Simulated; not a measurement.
# AuZn9Ag6, a composed functional: a self-consistent calculation at fixed positions

Program: an electronic-structure code (development build), plane waves with its own PAW datasets. The system is an isolated atom, molecule or cluster in a periodic box.

## Input

Lengths are in Å, energies in eV and positions fractional. Keys for the starting density, mixing and convergence are left out.

```yaml
crystal:
  lattice:
    - [18.117858, 0.0, 0.0]
    - [0.0, 18.117858, 0.0]
    - [0.0, 0.0, 18.117858]
  atoms:
    - { symbol: Au, position: [0.5, 0.5, 0.5] }
    - { symbol: Zn, position: [0.416043247, 0.583956753, 0.416043247] }
    - { symbol: Zn, position: [0.583956753, 0.583956753, 0.416043247] }
    - { symbol: Ag, position: [0.332086495, 0.5, 0.5] }
    - { symbol: Zn, position: [0.416043247, 0.416043247, 0.583956753] }
    - { symbol: Ag, position: [0.5, 0.5, 0.667913505] }
    - { symbol: Zn, position: [0.416043247, 0.416043247, 0.416043247] }
    - { symbol: Zn, position: [0.416043247, 0.583956753, 0.583956753] }
    - { symbol: Zn, position: [0.583956753, 0.416043247, 0.583956753] }
    - { symbol: Ag, position: [0.5, 0.332086495, 0.5] }
    - { symbol: Ag, position: [0.5, 0.667913505, 0.5] }
    - { symbol: Zn, position: [0.583956753, 0.416043247, 0.416043247] }
    - { symbol: Zn, position: [0.583956753, 0.583956753, 0.583956753] }
    - { symbol: Ag, position: [0.5, 0.5, 0.332086495] }
    - { symbol: Ag, position: [0.667913505, 0.5, 0.5] }
    - { symbol: Zn, position: [0.751870258, 0.416043247, 0.416043247] }
kpoints:
  mp_grid: { grid: [1, 1, 1], shift: [0.0, 0.0, 0.0] }
magnetization:
  spin_polarized: true
scf:
  occupations: { method: fermi_dirac, width: 0.026 }
hamiltonian:
  pseudopotentials: { kind: paw }
  xc:
    exchange: { pbe: { weight: 1.0, kappa: 0.919, mu: 0.2685 } }
    correlation: pbe
basis:
  ecutwfc: 420
```

## Result

- Free energy: -89080.2942 eV per cell, -5567.5184 eV per atom (its zero depends on the PAW datasets)
- Energy extrapolated to zero smearing: -89080.2730 eV per cell
- Valence electrons: 241
- k-points at the start of the run: 1
- Spin: collinear

Electrons near each atom are the smooth valence density's integral over a sphere (radii in Å: Au 1.40, Zn 1.40, Ag 1.40). The spheres may overlap, only waves up to 11 Å⁻¹ are summed, and the values aren't ionic charges. The spin moments are the program's own, from other spheres that don't overlap.

| Atom | Electrons | Spin moment, μB |
|---|---|---|
| Au 1 | 18.18 | 0.01 |
| Zn 2 | 11.15 | -0.05 |
| Zn 3 | 11.15 | -0.05 |
| Ag 4 | 18.05 | -0.03 |
| Zn 5 | 11.15 | -0.05 |
| Ag 6 | 18.04 | -0.03 |
| Zn 7 | 11.16 | -0.02 |
| Zn 8 | 11.18 | -0.03 |
| Zn 9 | 11.15 | -0.05 |
| Ag 10 | 18.04 | -0.03 |
| Ag 11 | 18.04 | -0.03 |
| Zn 12 | 11.19 | -0.02 |
| Zn 13 | 11.17 | -0.01 |
| Ag 14 | 18.04 | -0.03 |
| Ag 15 | 18.11 | -0.03 |
| Zn 16 | 10.88 | -0.01 |

Long-wave Fourier components of the smooth valence density, as its integral over the cell times exp(-iG·r), in electrons:

| h k l | d, Å | Re | Im |
|---|---|---|---|
| 0 0 1 | 18.118 | -204 | -5.93 |
| 0 1 0 | 18.118 | -204 | -5.93 |
| 1 0 0 | 18.118 | -194 | 11.8 |
| 0 1 1 | 12.811 | 168 | 10.1 |
| 0 1 -1 | 12.811 | 174 | 0.00 |
| 1 0 1 | 12.811 | 168 | -10.1 |
| 1 0 -1 | 12.811 | 156 | -10.0 |
| 1 1 0 | 12.811 | 168 | -10.1 |
| 1 -1 0 | 12.811 | 156 | -10.0 |
| 1 1 1 | 10.460 | -142 | 5.80 |
| 1 1 -1 | 10.460 | -132 | 11.5 |
| 1 -1 1 | 10.460 | -132 | 11.5 |
| 1 -1 -1 | 10.460 | -122 | 5.60 |
| 0 0 2 | 9.059 | 122 | 9.88 |

This state isn't known to be the ground state.
